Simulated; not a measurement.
# C3H8, PBE0: a self-consistent calculation at fixed positions

Program: an electronic-structure code (development build), plane waves with its own PAW datasets. The system is an isolated atom, molecule or cluster in a periodic box.

## Input

Lengths are in Å, energies in eV and positions fractional. Keys for the starting density, mixing and convergence are left out.

```yaml
crystal:
  lattice:
    - [12.42463, 0.0, 0.0]
    - [0.0, 13.251355, 0.0]
    - [0.0, 0.0, 12.396658]
  atoms:
    - { symbol: C, position: [0.561505265, 0.562470263, 0.541625474] }
    - { symbol: C, position: [0.45728615, 0.512816437, 0.544478113] }
    - { symbol: C, position: [0.474771687, 0.414054805, 0.463102199] }
    - { symbol: H, position: [0.60301532, 0.558871074, 0.465308888] }
    - { symbol: H, position: [0.552235916, 0.637250059, 0.569918525] }
    - { symbol: H, position: [0.613112962, 0.518232717, 0.607375272] }
    - { symbol: H, position: [0.427637185, 0.487772368, 0.612239989] }
    - { symbol: H, position: [0.39905686, 0.556384448, 0.495151045] }
    - { symbol: H, position: [0.501862931, 0.362749941, 0.502585288] }
    - { symbol: H, position: [0.386887038, 0.399173101, 0.433923886] }
    - { symbol: H, position: [0.516854226, 0.432150384, 0.387760011] }
kpoints:
  mp_grid: { grid: [1, 1, 1], shift: [0, 0, 0] }
magnetization:
  spin_polarized: false
scf:
  occupations: { method: fixed }
hamiltonian:
  pseudopotentials: { kind: paw }
  xc: pbe0
basis:
  ecutwfc: 420
```

## Result

- Free energy: -880.6416 eV per cell, -80.0583 eV per atom (its zero depends on the PAW datasets)
- Valence electrons: 20
- k-points at the start of the run: 1
- Spin: not polarised

Electrons near each atom are the smooth valence density's integral over a sphere (radii in Å: C 1.06, H 0.66). The spheres may overlap, only waves up to 11 Å⁻¹ are summed, and the values aren't ionic charges.

| Atom | Electrons |
|---|---|
| C 1 | 4.70 |
| C 2 | 4.73 |
| C 3 | 4.62 |
| H 4 | 0.90 |
| H 5 | 0.93 |
| H 6 | 0.78 |
| H 7 | 1.04 |
| H 8 | 0.87 |
| H 9 | 1.16 |
| H 10 | 0.80 |
| H 11 | 0.87 |

Long-wave Fourier components of the smooth valence density, as its integral over the cell times exp(-iG·r), in electrons:

| h k l | d, Å | Re | Im |
|---|---|---|---|
| 0 1 0 | 13.251 | -17.5 | -0.45 |
| 1 0 0 | 12.425 | -17.9 | -0.16 |
| 0 0 1 | 12.397 | -18.2 | 1.58 |
| 1 1 0 | 9.064 | 14.2 | 0.78 |
| 1 -1 0 | 9.064 | 17.2 | -0.41 |
| 0 1 1 | 9.053 | 14.3 | -1.19 |
| 0 1 -1 | 9.053 | 17.6 | 1.99 |
| 1 0 1 | 8.776 | 15.8 | -1.14 |
| 1 0 -1 | 8.776 | 16.9 | 1.54 |
| 1 1 1 | 7.317 | -11.0 | 0.55 |
| 1 1 -1 | 7.317 | -14.9 | -2.05 |
| 1 -1 1 | 7.317 | -16.7 | 1.72 |
| 1 -1 -1 | 7.317 | -14.5 | -1.08 |
| 0 2 0 | 6.626 | 11.5 | 0.32 |

This state isn't known to be the ground state.
